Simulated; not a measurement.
# Ni2N, PBE: a self-consistent calculation at fixed positions

Program: an electronic-structure code (development build), plane waves with its own PAW datasets. The cell is a known structure type with other elements put in, then strained and with its atoms displaced. It was generated, and needn't be a real material.

## Input

Lengths are in Å, energies in eV and positions fractional. Keys for the starting density, mixing and convergence are left out.

```yaml
crystal:
  lattice:
    - [1.39561, 2.644361, 0.016865]
    - [-1.320413, 2.600946, 0.024746]
    - [-1.360013, 0.896812, 5.475742]
  atoms:
    - { symbol: Ni, position: [0.295297, 0.443272, 0.805115] }
    - { symbol: Ni, position: [0.741383, 0.521393, 0.205838] }
    - { symbol: "N", position: [0.967144, 0.013747, 0.012208] }
kpoints:
  mp_grid: { grid: [7, 8, 4], shift: [0.0, 0.5, 0.5] }
magnetization:
  spin_polarized: false
scf:
  occupations: { method: fermi_dirac }
  lower_state_search: "off"
hamiltonian:
  pseudopotentials: { kind: paw }
  xc: pbe
basis:
  ecutwfc: 420
```

## Result

- Free energy: -12061.4520 eV per cell, -4020.4840 eV per atom (its zero depends on the PAW datasets)
- Energy extrapolated to zero smearing: -12061.4112 eV per cell
- Valence electrons: 41
- k-points at the start of the run: 112
- Spin: not polarised

Electrons near each atom are the smooth valence density's integral over a sphere (radii in Å: Ni 1.38, N 1.02). The spheres may overlap, only waves up to 11 Å⁻¹ are summed, and the values aren't ionic charges.

| Atom | Electrons |
|---|---|
| Ni 1 | 17.77 |
| Ni 2 | 17.87 |
| N 3 | 4.91 |

Long-wave Fourier components of the smooth valence density, as its integral over the cell times exp(-iG·r), in electrons:

| h k l | d, Å | Re | Im |
|---|---|---|---|
| 0 0 1 | 5.464 | 14.4 | -0.68 |
| 0 0 2 | 2.732 | -17.8 | 0.97 |
| 1 1 0 | 2.582 | 0.97 | 0.35 |
| 1 1 1 | 2.509 | -21.1 | 1.06 |
| 1 0 0 | 2.416 | -1.44 | 1.00 |
| 0 1 1 | 2.361 | 0.96 | -0.54 |
| 1 0 -1 | 2.338 | -20.7 | 2.65 |
| 0 1 0 | 2.279 | -19.8 | -2.73 |
| 1 1 -1 | 2.192 | 23.1 | 1.08 |
| 1 0 1 | 2.099 | 21.2 | -2.62 |
| 0 1 2 | 2.071 | 22.1 | 0.34 |
| 1 1 2 | 2.064 | -9.19 | 0.75 |
| 1 0 -2 | 1.956 | -7.32 | 1.12 |
| 0 1 -1 | 1.915 | -8.82 | -1.58 |

This state isn't known to be the ground state.
